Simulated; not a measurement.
# NaCd4As3, a composed functional: a self-consistent calculation at fixed positions

Program: an electronic-structure code (development build), plane waves with its own PAW datasets. The cell matches entry 4326071 of the Crystallography Open Database, at 1.003 times its volume per atom.

## Input

Lengths are in Å, energies in eV and positions fractional. Keys for the starting density, mixing and convergence are left out.

```yaml
crystal:
  lattice:
    - [2.22933, 3.861306, 0.0]
    - [-2.22933, 3.861306, 0.0]
    - [0.0, -2.574204, 11.237232]
  atoms:
    - { symbol: Na, position: [0.5, 0.5, 0.5] }
    - { symbol: Cd, position: [0.09568, 0.09568, 0.28704] }
    - { symbol: Cd, position: [0.90432, 0.90432, 0.71296] }
    - { symbol: Cd, position: [0.29908, 0.29908, 0.89724] }
    - { symbol: Cd, position: [0.70092, 0.70092, 0.10276] }
    - { symbol: As, position: [0.22053, 0.22053, 0.66159] }
    - { symbol: As, position: [0.77947, 0.77947, 0.33841] }
    - { symbol: As, position: [0.0, 0.0, 0.0] }
kpoints:
  mp_grid: { grid: [3, 3, 1], shift: [0, 0, 0] }
magnetization:
  spin_polarized: false
scf:
  occupations: { method: fermi_dirac, width: 0.0429 }
hamiltonian:
  pseudopotentials: { kind: paw }
  xc: { preset: r2scan0, exx: 0.163 }
basis:
  ecutwfc: 500
```

## Result

The hybrid ran on the mesh above. Its free energy and density were then corrected to a 5×5×2 mesh, by adding the change that an r2SCAN run showed between the two meshes.

- Free energy: -49155.0826 eV per cell, -6144.3853 eV per atom (its zero depends on the PAW datasets)
- Valence electrons: 134
- k-points at the start of the run: 4
- Spin: not polarised

Electrons near each atom are the smooth valence density's integral over a sphere (radii in Å: Na 1.40, Cd 1.40, As 1.40). The spheres may overlap, only waves up to 11 Å⁻¹ are summed, and the values aren't ionic charges.

| Atom | Electrons |
|---|---|
| Na 1 | 8.22 |
| Cd 2 | 18.76 |
| Cd 3 | 18.76 |
| Cd 4 | 18.68 |
| Cd 5 | 18.68 |
| As 6 | 14.17 |
| As 7 | 14.17 |
| As 8 | 14.10 |

Long-wave Fourier components of the smooth valence density, as its integral over the cell times exp(-iG·r), in electrons:

| h k l | d, Å | Re | Im |
|---|---|---|---|
| 0 0 1 | 11.237 | 12.4 | 0.00 |
| 0 0 2 | 5.619 | -12.3 | 0.00 |
| 1 1 -1 | 3.836 | 24.8 | 0.00 |
| 0 1 0 | 3.836 | 24.8 | 0.00 |
| 1 0 0 | 3.836 | 24.8 | 0.00 |
| 1 1 0 | 3.764 | -16.7 | 0.00 |
| 0 1 -1 | 3.764 | -16.7 | 0.00 |
| 1 0 -1 | 3.764 | -16.7 | 0.00 |
| 0 0 3 | 3.746 | 35.9 | 0.00 |
| 1 1 -2 | 3.510 | 22.5 | 0.00 |
| 0 1 1 | 3.510 | 22.5 | 0.00 |
| 1 0 1 | 3.510 | 22.5 | 0.00 |
| 1 1 1 | 3.351 | -36.1 | 0.00 |
| 0 1 -2 | 3.351 | -36.1 | 0.00 |

This state isn't known to be the ground state.
